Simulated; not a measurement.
# Ti4Eu2O8, PBE: a self-consistent calculation at fixed positions

Program: an electronic-structure code (development build), plane waves with its own PAW datasets. The cell is a known structure type with other elements put in, then strained and with its atoms displaced. It was generated, and needn't be a real material.

## Input

Lengths are in Å, energies in eV and positions fractional. Keys for the starting density, mixing and convergence are left out.

```yaml
crystal:
  lattice:
    - [0.078242, 0.019242, 3.089522]
    - [-0.10237, -10.111125, -0.06121]
    - [5.012455, 0.059528, 1.666103]
  atoms:
    - { symbol: Ti, position: [0.885493, 0.934557, 0.232594] }
    - { symbol: Ti, position: [0.15433, 0.058767, 0.749429] }
    - { symbol: Ti, position: [0.842443, 0.561105, 0.26309] }
    - { symbol: Ti, position: [0.133832, 0.439846, 0.75018] }
    - { symbol: Eu, position: [0.622694, 0.748342, 0.774486] }
    - { symbol: Eu, position: [0.401278, 0.250322, 0.265704] }
    - { symbol: O, position: [0.516831, 0.995063, 0.977521] }
    - { symbol: O, position: [0.507953, 0.497049, 0.984986] }
    - { symbol: O, position: [0.937964, 0.756126, 0.11301] }
    - { symbol: O, position: [0.07468, 0.260256, 0.876382] }
    - { symbol: O, position: [0.764123, 0.101016, 0.486204] }
    - { symbol: O, position: [0.237788, 0.888514, 0.531549] }
    - { symbol: O, position: [0.765069, 0.401125, 0.460198] }
    - { symbol: O, position: [0.224411, 0.597429, 0.542244] }
kpoints:
  mp_grid: { grid: [6, 2, 4], shift: [0.0, 0.0, 0.0] }
magnetization:
  spin_polarized: false
scf:
  occupations: { method: fermi_dirac }
  lower_state_search: "off"
hamiltonian:
  pseudopotentials: { kind: paw }
  xc: pbe
basis:
  ecutwfc: 420
```

## Result

- Free energy: -32078.5668 eV per cell, -2291.3262 eV per atom (its zero depends on the PAW datasets)
- Energy extrapolated to zero smearing: -32077.8041 eV per cell
- Valence electrons: 130
- k-points at the start of the run: 28
- Spin: not polarised

Electrons near each atom are the smooth valence density's integral over a sphere (radii in Å: Ti 1.40, Eu 1.40, O 0.95). The spheres may overlap, only waves up to 11 Å⁻¹ are summed, and the values aren't ionic charges.

| Atom | Electrons |
|---|---|
| Ti 1 | 11.56 |
| Ti 2 | 11.63 |
| Ti 3 | 11.53 |
| Ti 4 | 11.87 |
| Eu 5 | 15.04 |
| Eu 6 | 14.98 |
| O 7 | 5.76 |
| O 8 | 5.74 |
| O 9 | 5.78 |
| O 10 | 5.71 |
| O 11 | 5.76 |
| O 12 | 5.73 |
| O 13 | 5.80 |
| O 14 | 5.80 |

Long-wave Fourier components of the smooth valence density, as its integral over the cell times exp(-iG·r), in electrons:

| h k l | d, Å | Re | Im |
|---|---|---|---|
| 0 1 0 | 10.109 | -0.79 | 0.84 |
| 0 2 0 | 5.054 | 7.01 | 2.16 |
| 0 0 1 | 4.968 | -1.53 | 2.24 |
| 0 1 -1 | 4.494 | 8.30 | 3.20 |
| 0 1 1 | 4.424 | -5.08 | 3.72 |
| 0 2 -1 | 3.579 | -4.59 | 0.56 |
| 0 2 1 | 3.509 | -2.13 | 3.86 |
| 0 3 0 | 3.370 | -1.02 | 0.25 |
| 1 0 1 | 2.990 | 11.4 | 1.72 |
| 1 0 0 | 2.907 | 4.81 | 0.95 |
| 1 -1 1 | 2.881 | -13.0 | 1.24 |
| 1 1 1 | 2.854 | 12.1 | -3.78 |
| 0 3 -1 | 2.815 | -32.4 | -3.52 |
| 1 -1 0 | 2.798 | 13.1 | -2.68 |

This state isn't known to be the ground state.
